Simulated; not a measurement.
# Te8S4Be8, r2SCAN: a self-consistent calculation at fixed positions

Program: an electronic-structure code (development build), plane waves with its own PAW datasets. The cell is a crystal's, with a point defect. It was generated, and needn't be a real material.

## Input

Lengths are in Å, energies in eV and positions fractional. Keys for the starting density, mixing and convergence are left out.

```yaml
crystal:
  lattice:
    - [0.804898, -5.561229, 3.254055]
    - [1.764564, -3.633397, -6.804207]
    - [9.153286, -0.100535, -0.167342]
  atoms:
    - { symbol: Te, position: [0.015367, 0.013349, 0.986512] }
    - { symbol: S, position: [0.989686, 0.505411, 0.992725] }
    - { symbol: S, position: [0.493352, 0.769543, 0.989449] }
    - { symbol: S, position: [0.53378, 0.255483, 0.990392] }
    - { symbol: Be, position: [0.322455, 0.465775, 0.182615] }
    - { symbol: Be, position: [0.304919, 0.959878, 0.17281] }
    - { symbol: Be, position: [0.795272, 0.198108, 0.182178] }
    - { symbol: Be, position: [0.829869, 0.704685, 0.175284] }
    - { symbol: Be, position: [0.19832, 0.29328, 0.820722] }
    - { symbol: Be, position: [0.199503, 0.784971, 0.818308] }
    - { symbol: Be, position: [0.7097, 0.062165, 0.807049] }
    - { symbol: Be, position: [0.71992, 0.55736, 0.827072] }
    - { symbol: S, position: [0.101842, 0.169594, 0.377079] }
    - { symbol: Te, position: [0.111358, 0.650692, 0.361899] }
    - { symbol: Te, position: [0.605224, 0.920673, 0.358774] }
    - { symbol: Te, position: [0.613075, 0.400418, 0.35869] }
    - { symbol: Te, position: [0.40012, 0.594248, 0.631007] }
    - { symbol: Te, position: [0.382602, 0.081401, 0.644872] }
    - { symbol: Te, position: [0.88891, 0.329649, 0.648134] }
    - { symbol: Te, position: [0.895443, 0.850477, 0.643091] }
kpoints:
  mp_grid: { grid: [3, 3, 2], shift: [0.0, 0.5, 0.0] }
magnetization:
  spin_polarized: false
scf:
  occupations: { method: cold, width: 0.2845 }
  lower_state_search: "off"
hamiltonian:
  pseudopotentials: { kind: paw }
  xc: r2scan
basis:
  ecutwfc: 500
```

## Result

- Free energy: -60323.2132 eV per cell, -3016.1607 eV per atom (its zero depends on the PAW datasets)
- Energy extrapolated to zero smearing: -60323.2016 eV per cell
- Valence electrons: 168
- k-points at the start of the run: 10
- Spin: not polarised

Electrons near each atom are the smooth valence density's integral over a sphere (radii in Å: Te 1.40, S 1.32, Be 1.31). The spheres may overlap, only waves up to 11 Å⁻¹ are summed, and the values aren't ionic charges.

| Atom | Electrons |
|---|---|
| Te 1 | 14.15 |
| S 2 | 5.16 |
| S 3 | 5.13 |
| S 4 | 5.13 |
| Be 5 | 1.16 |
| Be 6 | 1.22 |
| Be 7 | 1.30 |
| Be 8 | 1.24 |
| Be 9 | 1.36 |
| Be 10 | 1.37 |
| Be 11 | 1.49 |
| Be 12 | 1.28 |
| S 13 | 5.01 |
| Te 14 | 14.02 |
| Te 15 | 14.01 |
| Te 16 | 14.01 |
| Te 17 | 13.99 |
| Te 18 | 13.98 |
| Te 19 | 14.04 |
| Te 20 | 14.02 |

Long-wave Fourier components of the smooth valence density, as its integral over the cell times exp(-iG·r), in electrons:

| h k l | d, Å | Re | Im |
|---|---|---|---|
| 0 0 1 | 8.803 | -32.7 | 10.2 |
| 0 1 0 | 7.668 | 6.88 | 4.51 |
| 0 1 1 | 6.652 | 16.6 | 2.06 |
| 1 0 0 | 6.438 | 2.49 | 5.52 |
| 1 0 1 | 5.553 | 17.2 | 4.70 |
| 0 1 -1 | 5.183 | 5.86 | -11.2 |
| 1 -1 0 | 5.035 | -3.21 | -1.85 |
| 1 0 -1 | 4.900 | 8.67 | -9.59 |
| 1 1 0 | 4.832 | 11.9 | 4.90 |
| 1 1 1 | 4.777 | 15.7 | -5.73 |
| 1 -1 -1 | 4.488 | 13.8 | -9.64 |
| 0 0 2 | 4.402 | 2.07 | -3.94 |
| 0 1 2 | 4.304 | 3.04 | -4.74 |
| 1 -1 1 | 4.262 | 9.65 | 7.70 |

This state isn't known to be the ground state.
